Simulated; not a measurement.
# Si2SrAu2, a composed functional: a self-consistent calculation at fixed positions

Program: an electronic-structure code (development build), plane waves with its own PAW datasets. The cell is a known structure type with other elements put in, at an estimated volume. It was generated, and needn't be a real material.

## Input

Lengths are in Å, energies in eV and positions fractional. Keys for the starting density, mixing and convergence are left out.

```yaml
crystal:
  lattice:
    - [0.0, 4.489574, 0.0]
    - [4.489574, 0.0, 0.0]
    - [2.244787, 2.244787, -5.143739]
  atoms:
    - { symbol: Si, position: [0.375, 0.375, 0.25] }
    - { symbol: Si, position: [0.625, 0.625, 0.75] }
    - { symbol: Sr, position: [0.0, 0.0, 0.0] }
    - { symbol: Au, position: [0.75, 0.25, 0.5] }
    - { symbol: Au, position: [0.25, 0.75, 0.5] }
kpoints:
  mp_grid: { grid: [3, 3, 2], shift: [0, 0, 0] }
magnetization:
  spin_polarized: false
scf:
  occupations: { method: fermi_dirac }
hamiltonian:
  pseudopotentials: { kind: paw }
  xc:
    exchange: hjs_pbesol
    correlation: pbesol
    exx: { coeff: 0.199, omega: 0.241 }
basis:
  ecutwfc: 420
```

## Result

The hybrid ran on the mesh above. Its free energy and density were then corrected to a 5×5×4 mesh, by adding the change that a PBEsol run showed between the two meshes.

- Free energy: -30835.7701 eV per cell, -6167.1540 eV per atom (its zero depends on the PAW datasets)
- Valence electrons: 56
- k-points at the start of the run: 8
- Spin: not polarised

Electrons near each atom are the smooth valence density's integral over a sphere (radii in Å: Si 1.40, Sr 1.40, Au 1.40). The spheres may overlap, only waves up to 11 Å⁻¹ are summed, and the values aren't ionic charges.

| Atom | Electrons |
|---|---|
| Si 1 | 3.32 |
| Si 2 | 3.32 |
| Sr 3 | 8.03 |
| Au 4 | 17.97 |
| Au 5 | 17.97 |

Long-wave Fourier components of the smooth valence density, as its integral over the cell times exp(-iG·r), in electrons:

| h k l | d, Å | Re | Im |
|---|---|---|---|
| 0 0 1 | 5.144 | -24.6 | 0.00 |
| 0 1 0 | 4.115 | 3.42 | 0.00 |
| 0 1 1 | 4.115 | 3.42 | 0.00 |
| 1 0 0 | 4.115 | 3.42 | 0.00 |
| 1 0 1 | 4.115 | 3.42 | 0.00 |
| 1 1 1 | 3.175 | -17.3 | 0.00 |
| 1 -1 0 | 3.175 | -17.3 | 0.00 |
| 0 1 2 | 2.725 | 5.04 | 0.00 |
| 0 1 -1 | 2.725 | 5.05 | 0.00 |
| 1 0 2 | 2.725 | 5.04 | 0.00 |
| 1 0 -1 | 2.725 | 5.05 | 0.00 |
| 1 1 0 | 2.701 | 25.2 | 0.00 |
| 1 1 2 | 2.701 | 25.2 | 0.00 |
| 1 -1 1 | 2.701 | 25.2 | 0.00 |

This state isn't known to be the ground state.
